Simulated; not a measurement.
# F6NaMnCs2, BLYP: a self-consistent calculation at fixed positions

Program: an electronic-structure code (development build), plane waves with its own PAW datasets. The cell is strained, with displaced atoms. It was generated, and needn't be a real material.

## Input

Lengths are in Å, energies in eV and positions fractional. Keys for the starting density, mixing and convergence are left out.

```yaml
crystal:
  lattice:
    - [-0.045293, 4.383303, 4.426154]
    - [4.384531, -0.014241, 4.395102]
    - [4.37256, 4.34028, -0.002269]
  atoms:
    - { symbol: F, position: [0.797016, 0.174219, 0.243373] }
    - { symbol: F, position: [0.247238, 0.769773, 0.208676] }
    - { symbol: F, position: [0.188665, 0.800027, 0.77831] }
    - { symbol: F, position: [0.772611, 0.194027, 0.789723] }
    - { symbol: F, position: [0.207759, 0.187935, 0.785235] }
    - { symbol: F, position: [0.812928, 0.764492, 0.219293] }
    - { symbol: Na, position: [0.48675, 0.519655, 0.485849] }
    - { symbol: Mn, position: [0.006132, 0.022046, 0.969615] }
    - { symbol: Cs, position: [0.241459, 0.250422, 0.280219] }
    - { symbol: Cs, position: [0.768288, 0.743145, 0.753025] }
kpoints:
  mp_grid: { grid: [4, 4, 4], shift: [0.0, 0.5, 0.5] }
magnetization:
  spin_polarized: false
scf:
  occupations: { method: fermi_dirac }
  lower_state_search: "off"
hamiltonian:
  pseudopotentials: { kind: paw }
  xc: blyp
basis:
  ecutwfc: 420
```

## Result

- Free energy: -21647.3392 eV per cell, -2164.7339 eV per atom (its zero depends on the PAW datasets)
- Energy extrapolated to zero smearing: -21647.1554 eV per cell
- Valence electrons: 84
- k-points at the start of the run: 32
- Spin: not polarised

Electrons near each atom are the smooth valence density's integral over a sphere (radii in Å: F 0.96, Na 1.40, Mn 1.40, Cs 1.40). The spheres may overlap, only waves up to 11 Å⁻¹ are summed, and the values aren't ionic charges.

| Atom | Electrons |
|---|---|
| F 1 | 6.71 |
| F 2 | 6.69 |
| F 3 | 6.75 |
| F 4 | 6.74 |
| F 5 | 6.85 |
| F 6 | 6.70 |
| Na 7 | 8.21 |
| Mn 8 | 16.41 |
| Cs 9 | 6.71 |
| Cs 10 | 6.71 |

Long-wave Fourier components of the smooth valence density, as its integral over the cell times exp(-iG·r), in electrons:

| h k l | d, Å | Re | Im |
|---|---|---|---|
| 1 0 0 | 5.120 | 15.6 | -1.23 |
| 0 1 0 | 5.072 | 15.8 | 0.57 |
| 0 0 1 | 5.053 | 11.2 | 1.51 |
| 1 1 1 | 5.050 | 13.3 | 0.32 |
| 1 1 0 | 4.412 | 23.6 | -1.00 |
| 0 1 1 | 4.401 | 23.3 | 4.31 |
| 1 0 1 | 4.369 | 21.9 | 3.93 |
| 1 0 -1 | 3.127 | 14.7 | -3.36 |
| 1 -1 0 | 3.121 | 15.5 | 1.90 |
| 2 1 1 | 3.114 | 14.8 | 0.88 |
| 1 2 1 | 3.104 | 16.0 | -3.85 |
| 0 1 -1 | 3.094 | 13.5 | -5.13 |
| 1 1 2 | 3.080 | 12.7 | 1.77 |
| 2 1 0 | 2.671 | -3.67 | -2.00 |

This state isn't known to be the ground state.
